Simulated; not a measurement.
# Se4Tl2Fe2, a composed functional: a self-consistent calculation at fixed positions

Program: an electronic-structure code (development build), plane waves with its own PAW datasets. The cell is strained, with displaced atoms. It was generated, and needn't be a real material.

## Input

Lengths are in Å, energies in eV and positions fractional. Keys for the starting density, mixing and convergence are left out.

```yaml
crystal:
  lattice:
    - [0.066052, 5.50962, -0.034956]
    - [6.073466, -2.682784, 0.195227]
    - [3.237388, 0.080294, -6.215445]
  atoms:
    - { symbol: Se, position: [0.540344, 0.056791, 0.745693] }
    - { symbol: Se, position: [0.464657, 0.932429, 0.287425] }
    - { symbol: Tl, position: [0.1752, 0.364674, 0.384146] }
    - { symbol: Tl, position: [0.848424, 0.638388, 0.626349] }
    - { symbol: Fe, position: [0.242096, 0.993695, 0.992889] }
    - { symbol: Fe, position: [0.771048, 0.038776, 0.984579] }
    - { symbol: Se, position: [0.142427, 0.342093, 0.915276] }
    - { symbol: Se, position: [0.816589, 0.650326, 0.081668] }
kpoints:
  mp_grid: { grid: [4, 4, 3], shift: [0.0, 0.0, 0.5] }
magnetization:
  spin_polarized: false
scf:
  occupations: { method: fermi_dirac }
  lower_state_search: "off"
hamiltonian:
  pseudopotentials: { kind: paw }
  xc:
    exchange: { pbe: { weight: 1.0, kappa: 0.497, mu: 0.2016 } }
    correlation: pbesol
basis:
  ecutwfc: 420
```

## Result

- Free energy: -53622.8422 eV per cell, -6702.8553 eV per atom (its zero depends on the PAW datasets)
- Energy extrapolated to zero smearing: -53622.7355 eV per cell
- Valence electrons: 122
- k-points at the start of the run: 26
- Spin: not polarised

Electrons near each atom are the smooth valence density's integral over a sphere (radii in Å: Se 1.40, Tl 1.40, Fe 1.40). The spheres may overlap, only waves up to 11 Å⁻¹ are summed, and the values aren't ionic charges.

| Atom | Electrons |
|---|---|
| Se 1 | 15.31 |
| Se 2 | 14.96 |
| Tl 3 | 11.11 |
| Tl 4 | 11.14 |
| Fe 5 | 15.92 |
| Fe 6 | 16.29 |
| Se 7 | 15.16 |
| Se 8 | 14.91 |

Long-wave Fourier components of the smooth valence density, as its integral over the cell times exp(-iG·r), in electrons:

| h k l | d, Å | Re | Im |
|---|---|---|---|
| 0 0 1 | 6.307 | 34.7 | 3.17 |
| 0 1 0 | 5.497 | 24.6 | -2.22 |
| 0 1 1 | 5.497 | 32.3 | -1.44 |
| 1 0 0 | 4.955 | 0.37 | 1.41 |
| 1 -1 0 | 4.895 | -11.1 | 1.99 |
| 1 0 1 | 4.364 | 3.89 | 5.53 |
| 1 -1 -1 | 4.260 | 3.58 | 2.44 |
| 1 -1 1 | 3.566 | 9.23 | -2.21 |
| 1 0 -1 | 3.553 | 15.5 | 0.36 |
| 0 1 -1 | 3.463 | 6.60 | -5.75 |
| 0 1 2 | 3.463 | 22.8 | 4.66 |
| 1 1 1 | 3.287 | -13.8 | -4.18 |
| 1 -2 -1 | 3.208 | -20.5 | -2.34 |
| 0 0 2 | 3.153 | 13.9 | 8.10 |

This state isn't known to be the ground state.
